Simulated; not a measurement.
# PY, r2SCAN: a self-consistent calculation at fixed positions

Program: an electronic-structure code (development build), plane waves with its own PAW datasets. The cell matches entry 1538593 of the Crystallography Open Database, at 1.025 times its volume per atom.

## Input

Lengths are in Å, energies in eV and positions fractional. Keys for the starting density, mixing and convergence are left out.

```yaml
crystal:
  lattice:
    - [0.0, 2.84952943, 2.84952943]
    - [2.84952943, 0.0, 2.84952943]
    - [2.84952943, 2.84952943, 0.0]
  atoms:
    - { symbol: P, position: [0.0, 0.0, 0.0] }
    - { symbol: "Y", position: [0.5, 0.5, 0.5] }
kpoints:
  mp_grid: { grid: [6, 6, 6], shift: [0.0, 0.0, 0.0] }
magnetization:
  spin_polarized: false
scf:
  occupations: { method: fermi_dirac }
  lower_state_search: "off"
hamiltonian:
  pseudopotentials: { kind: paw }
  xc: r2scan
basis:
  ecutwfc: 500
```

## Result

- Free energy: -4622.6538 eV per cell, -2311.3269 eV per atom (its zero depends on the PAW datasets)
- Energy extrapolated to zero smearing: -4622.6513 eV per cell
- Valence electrons: 16
- k-points at the start of the run: 16
- Spin: not polarised

Electrons near each atom are the smooth valence density's integral over a sphere (radii in Å: P 1.39, Y 1.40). The spheres may overlap, only waves up to 11 Å⁻¹ are summed, and the values aren't ionic charges.

| Atom | Electrons |
|---|---|
| P 1 | 4.66 |
| Y 2 | 8.81 |

Long-wave Fourier components of the smooth valence density, as the integral over the cell of the density times exp(-iG·r), in electrons:

| h k l | d, Å | Re | Im |
|---|---|---|---|
| 0 1 0 | 3.290 | -3.51 | 0.00 |
| 1 0 0 | 3.290 | -3.51 | 0.00 |
| 0 0 1 | 3.290 | -3.51 | 0.00 |
| 1 1 1 | 3.290 | -3.51 | 0.00 |
| 0 1 1 | 2.849 | 6.55 | 0.00 |
| 1 0 1 | 2.849 | 6.55 | 0.00 |
| 1 1 0 | 2.849 | 6.55 | 0.00 |
| 0 1 -1 | 2.015 | 3.17 | 0.00 |
| 1 0 -1 | 2.015 | 3.17 | 0.00 |
| 1 1 2 | 2.015 | 3.17 | 0.00 |
| 1 2 1 | 2.015 | 3.17 | 0.00 |
| 1 -1 0 | 2.015 | 3.17 | 0.00 |
| 2 1 1 | 2.015 | 3.17 | 0.00 |
| 0 2 1 | 1.718 | -2.10 | 0.00 |

This state isn't known to be the ground state.
